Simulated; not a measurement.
# BaCu2S2, a composed functional: a self-consistent calculation at fixed positions

Program: an electronic-structure code (development build), plane waves with its own PAW datasets. The cell is a known structure type with other elements put in, then strained and with its atoms displaced. It was generated, and needn't be a real material.

## Input

Lengths are in Å, energies in eV and positions fractional. Keys for the starting density, mixing and convergence are left out.

```yaml
crystal:
  lattice:
    - [4.254815, 0.085075, -0.076055]
    - [-2.05373, 3.604239, 0.057612]
    - [-0.124748, 0.037091, 6.91599]
  atoms:
    - { symbol: Ba, position: [0.998178, 0.989859, 0.994677] }
    - { symbol: Cu, position: [0.351531, 0.707131, 0.615887], spin: 1.0 }
    - { symbol: Cu, position: [0.663996, 0.343385, 0.357758], spin: 1.0 }
    - { symbol: S, position: [0.338517, 0.633374, 0.244553] }
    - { symbol: S, position: [0.712842, 0.357851, 0.709242] }
kpoints:
  mp_grid: { grid: [3, 3, 2], shift: [0, 0, 0] }
magnetization:
  spin_polarized: true
scf:
  occupations: { method: fermi_dirac }
hamiltonian:
  pseudopotentials: { kind: paw }
  xc: { exchange: pbesol, correlation: pbesol, exx: { coeff: 0.088 } }
basis:
  ecutwfc: 420
```

## Result

The hybrid ran on the mesh above. Its free energy and density were then corrected to a 5×5×3 mesh, by adding the change that a PBEsol run showed between the two meshes.

- Free energy: -20834.8470 eV per cell, -4166.9694 eV per atom (its zero depends on the PAW datasets)
- Valence electrons: 60
- k-points at the start of the run: 10
- Spin: collinear, with every site's spin moment under 0.01 μB

Electrons near each atom are the smooth valence density's integral over a sphere (radii in Å: Ba 1.40, Cu 1.40, S 1.32). The spheres may overlap, only waves up to 11 Å⁻¹ are summed, and the values aren't ionic charges.

| Atom | Electrons |
|---|---|
| Ba 1 | 7.43 |
| Cu 2 | 18.31 |
| Cu 3 | 18.39 |
| S 4 | 5.37 |
| S 5 | 5.36 |

Long-wave Fourier components of the smooth valence density, as its integral over the cell times exp(-iG·r), in electrons:

| h k l | d, Å | Re | Im |
|---|---|---|---|
| 0 0 1 | 6.912 | -17.9 | -1.94 |
| 1 0 0 | 3.738 | -15.5 | 1.34 |
| 0 1 0 | 3.644 | -12.8 | 2.25 |
| 1 -1 0 | 3.608 | -14.8 | -1.44 |
| 0 0 2 | 3.456 | -3.39 | -1.82 |
| 1 0 -1 | 3.324 | 3.11 | -1.02 |
| 1 0 1 | 3.253 | 28.4 | 1.28 |
| 1 -1 -1 | 3.248 | 28.7 | 2.15 |
| 0 1 1 | 3.240 | -2.52 | 2.10 |
| 0 1 -1 | 3.208 | 27.3 | -6.20 |
| 1 -1 1 | 3.152 | 1.57 | -1.76 |
| 1 0 -2 | 2.571 | 25.9 | -5.40 |
| 1 -1 -2 | 2.543 | -17.6 | -0.15 |
| 0 1 2 | 2.523 | 28.9 | 1.02 |

This state isn't known to be the ground state.
